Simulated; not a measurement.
# Pd3La, a composed functional: a self-consistent calculation at fixed positions

Program: an electronic-structure code (development build), plane waves with its own PAW datasets. The cell matches entry 1538987 of the Crystallography Open Database, at 0.968 times its volume per atom.

## Input

Lengths are in Å, energies in eV and positions fractional. Keys for the starting density, mixing and convergence are left out.

```yaml
crystal:
  lattice:
    - [4.1790128, 0.0, 0.0]
    - [0.0, 4.1790128, 0.0]
    - [0.0, 0.0, 4.1790128]
  atoms:
    - { symbol: Pd, position: [0.0, 0.5, 0.5] }
    - { symbol: Pd, position: [0.5, 0.0, 0.5] }
    - { symbol: Pd, position: [0.5, 0.5, 0.0] }
    - { symbol: La, position: [0.0, 0.0, 0.0] }
kpoints:
  mp_grid: { grid: [4, 4, 4], shift: [0.0, 0.0, 0.0] }
magnetization:
  spin_polarized: false
scf:
  occupations: { method: gaussian, width: 0.0658 }
  lower_state_search: "off"
hamiltonian:
  pseudopotentials: { kind: paw }
  xc: { exchange: r2scan, correlation: pbesol }
basis:
  ecutwfc: 500
```

## Result

- Free energy: -27260.1342 eV per cell, -6815.0336 eV per atom (its zero depends on the PAW datasets)
- Energy extrapolated to zero smearing: -27260.1314 eV per cell
- Valence electrons: 65
- k-points at the start of the run: 10
- Spin: not polarised

Electrons near each atom are the smooth valence density's integral over a sphere (radii in Å: Pd 1.40, La 1.40). The spheres may overlap, only waves up to 11 Å⁻¹ are summed, and the values aren't ionic charges.

| Atom | Electrons |
|---|---|
| Pd 1 | 17.37 |
| Pd 2 | 17.37 |
| Pd 3 | 17.37 |
| La 4 | 8.40 |

Long-wave Fourier components of the smooth valence density, as its integral over the cell times exp(-iG·r), in electrons:

| h k l | d, Å | Re | Im |
|---|---|---|---|
| 0 0 1 | 4.179 | -8.07 | 0.00 |
| 0 1 0 | 4.179 | -8.07 | 0.00 |
| 1 0 0 | 4.179 | -8.07 | 0.00 |
| 0 1 1 | 2.955 | -7.67 | 0.00 |
| 0 1 -1 | 2.955 | -7.67 | 0.00 |
| 1 0 1 | 2.955 | -7.67 | 0.00 |
| 1 0 -1 | 2.955 | -7.67 | 0.00 |
| 1 1 0 | 2.955 | -7.67 | 0.00 |
| 1 -1 0 | 2.955 | -7.67 | 0.00 |
| 1 1 1 | 2.413 | 31.0 | 0.00 |
| 1 1 -1 | 2.413 | 31.0 | 0.00 |
| 1 -1 1 | 2.413 | 31.0 | 0.00 |
| 1 -1 -1 | 2.413 | 31.0 | 0.00 |
| 0 0 2 | 2.090 | 25.4 | 0.00 |

This state isn't known to be the ground state.
